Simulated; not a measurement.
# S8Lu4Cu3Pt, r2SCAN: a self-consistent calculation at fixed positions

Program: an electronic-structure code (development build), plane waves with its own PAW datasets. The cell is a crystal's, with a point defect. It was generated, and needn't be a real material.

## Input

Lengths are in Å, energies in eV and positions fractional. Keys for the starting density, mixing and convergence are left out.

```yaml
crystal:
  lattice:
    - [13.379304, 0.002236, 0.053112]
    - [0.000665, 3.952539, -0.029807]
    - [0.025209, -0.047578, 6.372695]
  atoms:
    - { symbol: S, position: [0.464446, 0.260637, 0.758063] }
    - { symbol: S, position: [0.038285, 0.762364, 0.258449] }
    - { symbol: S, position: [0.961248, 0.248365, 0.73576] }
    - { symbol: S, position: [0.539111, 0.756157, 0.229349] }
    - { symbol: S, position: [0.290185, 0.254086, 0.231565] }
    - { symbol: S, position: [0.205149, 0.770181, 0.719054] }
    - { symbol: S, position: [0.792399, 0.249198, 0.276498] }
    - { symbol: S, position: [0.708796, 0.756758, 0.770046] }
    - { symbol: Lu, position: [0.133752, 0.25551, 0.495116] }
    - { symbol: Lu, position: [0.35968, 0.755393, 0.983228] }
    - { symbol: Lu, position: [0.631393, 0.241298, 0.001445] }
    - { symbol: Lu, position: [0.865248, 0.756356, 0.504772] }
    - { symbol: Cu, position: [0.442677, 0.273663, 0.391268] }
    - { symbol: Cu, position: [0.057608, 0.739028, 0.887476] }
    - { symbol: Pt, position: [0.944346, 0.259626, 0.095215] }
    - { symbol: Cu, position: [0.549432, 0.746853, 0.601462] }
kpoints:
  mp_grid: { grid: [2, 5, 3], shift: [0.0, 0.5, 0.5] }
magnetization:
  spin_polarized: false
scf:
  occupations: { method: fermi_dirac, width: 0.0164 }
  lower_state_search: "off"
hamiltonian:
  pseudopotentials: { kind: paw }
  xc: r2scan
basis:
  ecutwfc: 500
```

## Result

- Free energy: -98674.4971 eV per cell, -6167.1561 eV per atom (its zero depends on the PAW datasets)
- Energy extrapolated to zero smearing: -98674.4942 eV per cell
- Valence electrons: 223
- k-points at the start of the run: 16
- Spin: not polarised

Electrons near each atom are the smooth valence density's integral over a sphere (radii in Å: S 1.32, Lu 1.40, Cu 1.40, Pt 1.40). The spheres may overlap, only waves up to 11 Å⁻¹ are summed, and the values aren't ionic charges.

| Atom | Electrons |
|---|---|
| S 1 | 5.49 |
| S 2 | 5.46 |
| S 3 | 5.58 |
| S 4 | 5.46 |
| S 5 | 5.47 |
| S 6 | 5.53 |
| S 7 | 5.53 |
| S 8 | 5.45 |
| Lu 9 | 22.83 |
| Lu 10 | 22.73 |
| Lu 11 | 22.78 |
| Lu 12 | 22.82 |
| Cu 13 | 18.50 |
| Cu 14 | 18.57 |
| Pt 15 | 17.09 |
| Cu 16 | 18.48 |

Long-wave Fourier components of the smooth valence density, as its integral over the cell times exp(-iG·r), in electrons:

| h k l | d, Å | Re | Im |
|---|---|---|---|
| 1 0 0 | 13.379 | -0.78 | -2.10 |
| 2 0 0 | 6.689 | 42.5 | -0.81 |
| 0 0 1 | 6.372 | -1.88 | 4.02 |
| 1 0 1 | 5.771 | -9.02 | 1.08 |
| 1 0 -1 | 5.735 | -10.3 | -1.84 |
| 2 0 1 | 4.632 | 20.2 | -0.19 |
| 2 0 -1 | 4.596 | -24.8 | -4.07 |
| 3 0 0 | 4.460 | -2.88 | -1.06 |
| 0 1 0 | 3.952 | -1.98 | 2.97 |
| 1 1 0 | 3.791 | 0.02 | 5.03 |
| 1 -1 0 | 3.790 | 0.42 | -0.95 |
| 3 0 1 | 3.667 | 86.7 | 3.87 |
| 3 0 -1 | 3.640 | 87.2 | 0.53 |
| 2 1 0 | 3.403 | -27.1 | 0.34 |

This state isn't known to be the ground state.
